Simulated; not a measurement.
# SbScNi, a composed functional: a self-consistent calculation at fixed positions

Program: an electronic-structure code (development build), plane waves with its own PAW datasets. The cell is a known structure type with other elements put in, at an estimated volume. It was generated, and needn't be a real material.

## Input

Lengths are in Å, energies in eV and positions fractional. Keys for the starting density, mixing and convergence are left out.

```yaml
crystal:
  lattice:
    - [0.0, 3.030114, 3.030114]
    - [3.030114, 0.0, 3.030114]
    - [3.030114, 3.030114, 0.0]
  atoms:
    - { symbol: Sb, position: [0.0, 0.0, 0.0] }
    - { symbol: Sc, position: [0.5, 0.5, 0.5] }
    - { symbol: Ni, position: [0.25, 0.25, 0.25] }
kpoints:
  mp_grid: { grid: [3, 3, 3], shift: [0, 0, 0] }
magnetization:
  spin_polarized: false
scf:
  occupations: { method: fermi_dirac }
hamiltonian:
  pseudopotentials: { kind: paw }
  xc:
    exchange: hjs_pbesol
    correlation: pbesol
    exx: { coeff: 0.261, omega: 0.212 }
basis:
  ecutwfc: 420
```

## Result

The hybrid ran on the mesh above. Its free energy and density were then corrected to a 5×5×5 mesh, by adding the change that a PBEsol run showed between the two meshes.

- Free energy: -14369.6343 eV per cell, -4789.8781 eV per atom (its zero depends on the PAW datasets)
- Valence electrons: 44
- k-points at the start of the run: 4
- Spin: not polarised

Electrons near each atom are the smooth valence density's integral over a sphere (radii in Å: Sb 1.40, Sc 1.40, Ni 1.38). The spheres may overlap, only waves up to 11 Å⁻¹ are summed, and the values aren't ionic charges.

| Atom | Electrons |
|---|---|
| Sb 1 | 13.38 |
| Sc 2 | 9.63 |
| Ni 3 | 18.02 |

Long-wave Fourier components of the smooth valence density, as its integral over the cell times exp(-iG·r), in electrons:

| h k l | d, Å | Re | Im |
|---|---|---|---|
| 0 1 0 | 3.499 | 2.94 | -14.7 |
| 1 0 0 | 3.499 | 2.94 | -14.7 |
| 0 0 1 | 3.499 | 2.94 | -14.7 |
| 1 1 1 | 3.499 | 2.94 | 14.7 |
| 0 1 1 | 3.030 | 1.50 | 0.00 |
| 1 0 1 | 3.030 | 1.50 | 0.00 |
| 1 1 0 | 3.030 | 1.50 | 0.00 |
| 0 1 -1 | 2.143 | 21.8 | 0.00 |
| 1 0 -1 | 2.143 | 21.8 | 0.00 |
| 1 1 2 | 2.143 | 21.8 | 0.00 |
| 1 2 1 | 2.143 | 21.8 | 0.00 |
| 1 -1 0 | 2.143 | 21.8 | 0.00 |
| 2 1 1 | 2.143 | 21.8 | 0.00 |
| 0 2 1 | 1.827 | 1.66 | 9.61 |

This state isn't known to be the ground state.
